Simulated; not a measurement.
# Zr2Te2Ge2, r2SCAN: a self-consistent calculation at fixed positions

Program: an electronic-structure code (development build), plane waves with its own PAW datasets. The cell matches entry 1538437 of the Crystallography Open Database, at 0.994 times its volume per atom.

## Input

Lengths are in Å, energies in eV and positions fractional. Keys for the starting density, mixing and convergence are left out.

```yaml
crystal:
  lattice:
    - [3.822633, 0.0, 0.0]
    - [0.0, 3.822633, 0.0]
    - [0.0, 0.0, 8.583458]
  atoms:
    - { symbol: Zr, position: [0.0, 0.5, 0.244] }
    - { symbol: Zr, position: [0.5, 0.0, 0.756] }
    - { symbol: Te, position: [0.0, 0.5, 0.623] }
    - { symbol: Te, position: [0.5, 0.0, 0.377] }
    - { symbol: Ge, position: [0.0, 0.0, 0.0] }
    - { symbol: Ge, position: [0.5, 0.5, 0.0] }
kpoints:
  mp_grid: { grid: [5, 5, 2], shift: [0.5, 0.5, 0.0] }
magnetization:
  spin_polarized: false
scf:
  occupations: { method: fermi_dirac }
  lower_state_search: "off"
hamiltonian:
  pseudopotentials: { kind: paw }
  xc: r2scan
basis:
  ecutwfc: 500
```

## Result

- Free energy: -30990.6501 eV per cell, -5165.1084 eV per atom (its zero depends on the PAW datasets)
- Energy extrapolated to zero smearing: -30990.6147 eV per cell
- Valence electrons: 84
- k-points at the start of the run: 12
- Spin: not polarised

Electrons near each atom are the smooth valence density's integral over a sphere (radii in Å: Zr 1.40, Te 1.40, Ge 1.40). The spheres may overlap, only waves up to 11 Å⁻¹ are summed, and the values aren't ionic charges.

| Atom | Electrons |
|---|---|
| Zr 1 | 10.05 |
| Zr 2 | 10.05 |
| Te 3 | 14.32 |
| Te 4 | 14.32 |
| Ge 5 | 13.17 |
| Ge 6 | 13.17 |

Long-wave Fourier components of the smooth valence density, as its integral over the cell times exp(-iG·r), in electrons:

| h k l | d, Å | Re | Im |
|---|---|---|---|
| 0 0 1 | 8.584 | 6.13 | 0.00 |
| 0 0 2 | 4.292 | 7.17 | 0.00 |
| 0 1 1 | 3.492 | 0.00 | -1.01 |
| 0 1 -1 | 3.492 | 0.00 | 1.01 |
| 1 0 1 | 3.492 | 0.00 | 1.01 |
| 1 0 -1 | 3.492 | 0.00 | -1.01 |
| 0 0 3 | 2.861 | 29.7 | 0.00 |
| 0 1 2 | 2.854 | 0.00 | 18.9 |
| 0 1 -2 | 2.854 | 0.00 | -18.9 |
| 1 0 2 | 2.854 | 0.00 | -18.9 |
| 1 0 -2 | 2.854 | 0.00 | 18.9 |
| 1 1 0 | 2.703 | -9.14 | 0.00 |
| 1 -1 0 | 2.703 | -9.14 | 0.00 |
| 1 1 1 | 2.578 | 28.9 | 0.00 |

This state isn't known to be the ground state.
